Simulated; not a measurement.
# Sm2O2Cl2, a composed functional: a self-consistent calculation at fixed positions

Program: an electronic-structure code (development build), plane waves with its own PAW datasets. The cell is strained, with displaced atoms. It was generated, and needn't be a real material.

## Input

Lengths are in Å, energies in eV and positions fractional. Keys for the starting density, mixing and convergence are left out.

```yaml
crystal:
  lattice:
    - [4.07776, -0.067347, -0.017815]
    - [-0.067347, 3.964407, -0.058867]
    - [-0.030068, -0.099358, 6.644302]
  atoms:
    - { symbol: Sm, position: [0.014871, 0.479826, 0.168882] }
    - { symbol: Sm, position: [0.531959, 0.026111, 0.833633] }
    - { symbol: O, position: [0.027311, 0.007009, 0.983535] }
    - { symbol: O, position: [0.567097, 0.491258, 0.993402] }
    - { symbol: Cl, position: [0.013501, 0.533966, 0.614255] }
    - { symbol: Cl, position: [0.499559, 0.019162, 0.360456] }
kpoints:
  mp_grid: { grid: [5, 5, 3], shift: [0.0, 0.0, 0.5] }
magnetization:
  spin_polarized: false
scf:
  occupations: { method: fermi_dirac, width: 0.0133 }
  lower_state_search: "off"
hamiltonian:
  pseudopotentials: { kind: paw }
  xc: { exchange: { rpbe: 0.17, rpw86: 0.83 }, correlation: pbesol }
basis:
  ecutwfc: 420
```

## Result

- Free energy: -19961.5337 eV per cell, -3326.9223 eV per atom (its zero depends on the PAW datasets)
- Energy extrapolated to zero smearing: -19961.5234 eV per cell
- Valence electrons: 58
- k-points at the start of the run: 38
- Spin: not polarised

Electrons near each atom are the smooth valence density's integral over a sphere (radii in Å: Sm 1.40, O 0.95, Cl 1.28). The spheres may overlap, only waves up to 11 Å⁻¹ are summed, and the values aren't ionic charges.

| Atom | Electrons |
|---|---|
| Sm 1 | 13.75 |
| Sm 2 | 13.81 |
| O 3 | 5.74 |
| O 4 | 5.76 |
| Cl 5 | 6.26 |
| Cl 6 | 6.26 |

Long-wave Fourier components of the smooth valence density, as its integral over the cell times exp(-iG·r), in electrons:

| h k l | d, Å | Re | Im |
|---|---|---|---|
| 0 0 1 | 6.642 | 16.4 | 0.06 |
| 1 0 0 | 4.076 | 0.57 | 1.99 |
| 0 1 0 | 3.961 | 0.01 | -3.21 |
| 1 0 -1 | 3.489 | 2.09 | 12.5 |
| 1 0 1 | 3.459 | -2.46 | -8.42 |
| 0 1 -1 | 3.448 | 1.20 | -13.4 |
| 0 1 1 | 3.358 | -0.11 | 8.75 |
| 0 0 2 | 3.321 | -0.25 | 1.51 |
| 1 -1 0 | 2.890 | -14.8 | -1.32 |
| 1 1 0 | 2.794 | -13.5 | 1.42 |
| 1 -1 1 | 2.665 | 5.77 | -0.15 |
| 1 -1 -1 | 2.635 | 3.08 | -1.80 |
| 1 1 -1 | 2.601 | 7.15 | -3.42 |
| 1 0 -2 | 2.587 | 2.96 | 18.1 |

A later search on this cell and these settings reached a state 4.5 meV per atom lower, so the state above isn't the ground state.
